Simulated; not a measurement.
# Ir6Ge5B2, PBE: a self-consistent calculation at fixed positions

Program: an electronic-structure code (development build), plane waves with its own PAW datasets. The cell is a slab in vacuum. It was generated, and needn't be a real material.

## Input

Lengths are in Å, energies in eV and positions fractional. Keys for the starting density, mixing and convergence are left out.

```yaml
crystal:
  lattice:
    - [6.355906, 0.0, 0.0]
    - [-3.248648, 7.495631, 0.0]
    - [0.0, 0.0, 13.58875]
  atoms:
    - { symbol: Ir, position: [0.456619, 0.406274, 0.230674] }
    - { symbol: Ir, position: [0.029945, 0.297014, 0.02448] }
    - { symbol: Ir, position: [0.777789, 0.790906, 0.023952] }
    - { symbol: Ir, position: [0.339559, 0.157663, 0.088361] }
    - { symbol: Ir, position: [0.128548, 0.532401, 0.152534] }
    - { symbol: Ir, position: [0.895644, 0.026812, 0.163183] }
    - { symbol: Ge, position: [0.735964, 0.460297, 0.068527] }
    - { symbol: Ge, position: [0.550386, 0.106454, 0.258382] }
    - { symbol: Ge, position: [0.567807, 0.732007, 0.190431] }
    - { symbol: Ge, position: [0.626725, 0.037789, 0.023077] }
    - { symbol: Ge, position: [0.1168, 0.842612, 0.135081] }
    - { symbol: B, position: [0.021648, 0.044655, 0.019231] }
    - { symbol: B, position: [0.144071, 0.286612, 0.159868] }
kpoints:
  mp_grid: { grid: [3, 3, 1], shift: [0.0, 0.5, 0.0] }
magnetization:
  spin_polarized: false
scf:
  occupations: { method: fermi_dirac }
  lower_state_search: "off"
hamiltonian:
  pseudopotentials: { kind: paw }
  xc: pbe
basis:
  ecutwfc: 420
```

## Result

- Free energy: -93390.7071 eV per cell, -7183.9005 eV per atom (its zero depends on the PAW datasets)
- Energy extrapolated to zero smearing: -93390.5696 eV per cell
- Valence electrons: 178
- k-points at the start of the run: 5
- Spin: not polarised

Electrons near each atom are the smooth valence density's integral over a sphere (radii in Å: Ir 1.40, Ge 1.40, B 1.15). The spheres may overlap, only waves up to 11 Å⁻¹ are summed, and the values aren't ionic charges.

| Atom | Electrons |
|---|---|
| Ir 1 | 15.91 |
| Ir 2 | 16.27 |
| Ir 3 | 16.16 |
| Ir 4 | 16.25 |
| Ir 5 | 16.08 |
| Ir 6 | 16.38 |
| Ge 7 | 12.82 |
| Ge 8 | 12.54 |
| Ge 9 | 12.95 |
| Ge 10 | 12.96 |
| Ge 11 | 13.10 |
| B 12 | 3.38 |
| B 13 | 3.59 |

Long-wave Fourier components of the smooth valence density, as its integral over the cell times exp(-iG·r), in electrons:

| h k l | d, Å | Re | Im |
|---|---|---|---|
| 0 0 1 | 13.589 | 110 | -105 |
| 0 1 0 | 7.496 | 12.9 | -14.7 |
| 0 0 2 | 6.794 | 7.09 | -90.4 |
| 0 1 1 | 6.563 | 4.16 | -9.57 |
| 0 1 -1 | 6.563 | 17.6 | -4.25 |
| 1 -1 0 | 5.871 | 15.2 | 7.62 |
| 1 0 0 | 5.832 | -2.94 | 13.3 |
| 1 -1 1 | 5.390 | 11.0 | -2.84 |
| 1 -1 -1 | 5.390 | 9.48 | 15.8 |
| 1 0 1 | 5.359 | 13.4 | 26.1 |
| 1 0 -1 | 5.359 | 18.1 | 1.10 |
| 0 1 2 | 5.034 | 11.1 | -6.56 |
| 0 1 -2 | 5.034 | 7.35 | -1.88 |
| 0 0 3 | 4.530 | -13.0 | -24.1 |

This state isn't known to be the ground state.
